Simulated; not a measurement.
# SnFI, PBE: a self-consistent calculation at fixed positions

Program: an electronic-structure code (development build), plane waves with its own PAW datasets. The system is an isolated atom, molecule or cluster in a periodic box.

## Input

Lengths are in Å, energies in eV and positions fractional. Keys for the starting density, mixing and convergence are left out.

```yaml
crystal:
  lattice:
    - [17.087569, 0.0, 0.0]
    - [0.0, 17.087569, 0.0]
    - [0.0, 0.0, 17.087569]
  atoms:
    - { symbol: Sn, position: [0.5, 0.5, 0.5] }
    - { symbol: F, position: [0.5, 0.5, 0.616755424] }
    - { symbol: I, position: [0.5, 0.5, 0.342656285] }
kpoints:
  mp_grid: { grid: [1, 1, 1], shift: [0.0, 0.0, 0.0] }
magnetization:
  spin_polarized: false
scf:
  occupations: { method: fermi_dirac, width: 0.0199 }
  lower_state_search: "off"
hamiltonian:
  pseudopotentials: { kind: paw }
  xc: pbe
basis:
  ecutwfc: 420
```

## Result

- Free energy: -14344.4182 eV per cell, -4781.4727 eV per atom (its zero depends on the PAW datasets)
- Energy extrapolated to zero smearing: -14344.4182 eV per cell
- Valence electrons: 38
- k-points at the start of the run: 1
- Spin: not polarised

Electrons near each atom are the smooth valence density's integral over a sphere (radii in Å: Sn 1.40, F 0.96, I 1.40). The spheres may overlap, only waves up to 11 Å⁻¹ are summed, and the values aren't ionic charges.

| Atom | Electrons |
|---|---|
| Sn 1 | 12.13 |
| F 2 | 6.66 |
| I 3 | 15.11 |

Long-wave Fourier components of the smooth valence density, as its integral over the cell times exp(-iG·r), in electrons:

| h k l | d, Å | Re | Im |
|---|---|---|---|
| 0 0 1 | 17.088 | -27.8 | -9.23 |
| 0 1 0 | 17.088 | -37.3 | 0.00 |
| 1 0 0 | 17.088 | -37.3 | 0.00 |
| 0 1 1 | 12.083 | 27.4 | 9.00 |
| 0 1 -1 | 12.083 | 27.4 | -9.00 |
| 1 0 1 | 12.083 | 27.4 | 9.00 |
| 1 0 -1 | 12.083 | 27.4 | -9.00 |
| 1 1 0 | 12.083 | 36.7 | 0.00 |
| 1 -1 0 | 12.083 | 36.7 | 0.00 |
| 1 1 1 | 9.866 | -26.9 | -8.77 |
| 1 1 -1 | 9.866 | -26.9 | 8.77 |
| 1 -1 1 | 9.866 | -26.9 | -8.77 |
| 1 -1 -1 | 9.866 | -26.9 | 8.77 |
| 0 0 2 | 8.544 | 6.79 | 7.66 |

This state isn't known to be the ground state.
